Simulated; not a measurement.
# P4Ge2N2, r2SCAN: a self-consistent calculation at fixed positions

Program: an electronic-structure code (development build), plane waves with its own PAW datasets. The cell is a known structure type with other elements put in, then strained and with its atoms displaced. It was generated, and needn't be a real material.

## Input

Lengths are in Å, energies in eV and positions fractional. Keys for the starting density, mixing and convergence are left out.

```yaml
crystal:
  lattice:
    - [-0.058512, 5.791319, 0.064623]
    - [5.529065, -0.058512, 0.065996]
    - [2.677116, 2.809453, -5.128409]
  atoms:
    - { symbol: P, position: [0.666016, 0.138601, 0.234156] }
    - { symbol: P, position: [0.900222, 0.921555, 0.735716] }
    - { symbol: P, position: [0.071327, 0.640251, 0.212051] }
    - { symbol: P, position: [0.38233, 0.325296, 0.770994] }
    - { symbol: Ge, position: [0.978439, 0.991881, 0.999266] }
    - { symbol: Ge, position: [0.72103, 0.221572, 0.528746] }
    - { symbol: "N", position: [0.225581, 0.739531, 0.504678] }
    - { symbol: "N", position: [0.507292, 0.50731, 0.010765] }
kpoints:
  mp_grid: { grid: [4, 4, 4], shift: [0.0, 0.0, 0.5] }
magnetization:
  spin_polarized: false
scf:
  occupations: { method: gaussian, width: 0.2645 }
  lower_state_search: "off"
hamiltonian:
  pseudopotentials: { kind: paw }
  xc: r2scan
basis:
  ecutwfc: 500
```

## Result

- Free energy: -12399.4178 eV per cell, -1549.9272 eV per atom (its zero depends on the PAW datasets)
- Energy extrapolated to zero smearing: -12399.3195 eV per cell
- Valence electrons: 58
- k-points at the start of the run: 32
- Spin: not polarised

Electrons near each atom are the smooth valence density's integral over a sphere (radii in Å: P 1.39, Ge 1.40, N 1.02). The spheres may overlap, only waves up to 11 Å⁻¹ are summed, and the values aren't ionic charges.

| Atom | Electrons |
|---|---|
| P 1 | 4.38 |
| P 2 | 4.55 |
| P 3 | 4.40 |
| P 4 | 4.33 |
| Ge 5 | 13.69 |
| Ge 6 | 13.37 |
| N 7 | 4.19 |
| N 8 | 4.21 |

Long-wave Fourier components of the smooth valence density, as its integral over the cell times exp(-iG·r), in electrons:

| h k l | d, Å | Re | Im |
|---|---|---|---|
| 0 0 1 | 5.192 | 1.50 | 2.08 |
| 1 0 0 | 5.106 | 7.59 | 10.4 |
| 1 0 1 | 5.009 | 8.68 | -6.96 |
| 0 1 0 | 4.927 | 10.7 | -7.84 |
| 0 1 1 | 4.832 | 8.29 | 9.74 |
| 1 -1 0 | 4.040 | 0.07 | -0.72 |
| 1 1 1 | 3.956 | -0.18 | -0.05 |
| 1 1 0 | 3.197 | 26.4 | 13.0 |
| 1 -1 1 | 3.191 | 26.0 | 6.09 |
| 1 -1 -1 | 3.186 | 26.1 | -4.32 |
| 1 1 2 | 3.099 | 26.5 | -5.09 |
| 1 0 -1 | 3.001 | 8.32 | -4.37 |
| 0 1 -1 | 2.965 | 2.28 | 5.47 |
| 1 0 2 | 2.942 | 8.05 | 6.45 |

This state isn't known to be the ground state.
